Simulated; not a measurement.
# Be4S4CuO2Ca2Br2, r2SCAN: a self-consistent calculation at fixed positions

Program: an electronic-structure code (development build), plane waves with its own PAW datasets. The cell is a stack of two films. It was generated, and needn't be a real material.

## Input

Lengths are in Å, energies in eV and positions fractional. Keys for the starting density, mixing and convergence are left out.

```yaml
crystal:
  lattice:
    - [3.602033, -0.026045, 0.066732]
    - [-0.031089, 4.305278, 0.047411]
    - [0.287431, 0.171078, 15.628583]
  atoms:
    - { symbol: Be, position: [0.09544, 0.225455, 0.051363] }
    - { symbol: Be, position: [0.576835, 0.754006, 0.165493] }
    - { symbol: Be, position: [0.095787, 0.208433, 0.27614] }
    - { symbol: Be, position: [0.565829, 0.770655, 0.391767] }
    - { symbol: S, position: [0.562911, 0.484258, 0.052192] }
    - { symbol: S, position: [0.059277, 0.978134, 0.166009] }
    - { symbol: S, position: [0.570673, 0.495848, 0.275266] }
    - { symbol: S, position: [0.086084, 0.994289, 0.388807] }
    - { symbol: Cu, position: [0.472817, 0.892676, 0.722508] }
    - { symbol: O, position: [0.025387, 0.891121, 0.711935] }
    - { symbol: O, position: [0.495724, 0.373716, 0.711245] }
    - { symbol: Ca, position: [0.980437, 0.391078, 0.815232] }
    - { symbol: Ca, position: [0.012706, 0.373013, 0.623986] }
    - { symbol: Br, position: [0.504361, 0.897912, 0.536909] }
    - { symbol: Br, position: [0.50348, 0.895854, 0.894568] }
kpoints:
  mp_grid: { grid: [5, 4, 2], shift: [0.0, 0.5, 0.5] }
magnetization:
  spin_polarized: false
scf:
  occupations: { method: fermi_dirac, width: 0.0549 }
  lower_state_search: "off"
hamiltonian:
  pseudopotentials: { kind: paw }
  xc: r2scan
basis:
  ecutwfc: 500
```

## Result

- Free energy: -21007.8188 eV per cell, -1400.5213 eV per atom (its zero depends on the PAW datasets)
- Energy extrapolated to zero smearing: -21007.8056 eV per cell
- Valence electrons: 97
- k-points at the start of the run: 20
- Spin: not polarised

Electrons near each atom are the smooth valence density's integral over a sphere (radii in Å: Be 1.31, S 1.32, Cu 1.40, O 0.95, Ca 1.40, Br 1.40). The spheres may overlap, only waves up to 11 Å⁻¹ are summed, and the values aren't ionic charges.

| Atom | Electrons |
|---|---|
| Be 1 | 2.04 |
| Be 2 | 2.59 |
| Be 3 | 2.54 |
| Be 4 | 2.21 |
| S 5 | 5.51 |
| S 6 | 5.71 |
| S 7 | 5.58 |
| S 8 | 5.66 |
| Cu 9 | 19.68 |
| O 10 | 5.86 |
| O 11 | 5.71 |
| Ca 12 | 8.46 |
| Ca 13 | 8.57 |
| Br 14 | 6.22 |
| Br 15 | 6.18 |

Long-wave Fourier components of the smooth valence density, as its integral over the cell times exp(-iG·r), in electrons:

| h k l | d, Å | Re | Im |
|---|---|---|---|
| 0 0 1 | 15.618 | -6.34 | 29.7 |
| 0 0 2 | 7.809 | -29.6 | -12.0 |
| 0 0 3 | 5.206 | 10.9 | -17.0 |
| 0 1 0 | 4.304 | 10.6 | 6.03 |
| 0 1 1 | 4.173 | -9.81 | 4.96 |
| 0 1 -1 | 4.126 | -2.14 | -7.77 |
| 0 0 4 | 3.904 | 7.86 | 8.67 |
| 0 1 2 | 3.806 | -5.55 | -3.83 |
| 0 1 -2 | 3.734 | -5.46 | -3.81 |
| 1 0 0 | 3.600 | -10.6 | -3.54 |
| 1 0 1 | 3.537 | 1.25 | -5.71 |
| 1 0 -1 | 3.480 | -3.94 | 11.2 |
| 0 1 3 | 3.354 | 6.40 | -9.79 |
| 1 0 2 | 3.316 | 4.11 | 5.30 |

This state isn't known to be the ground state.
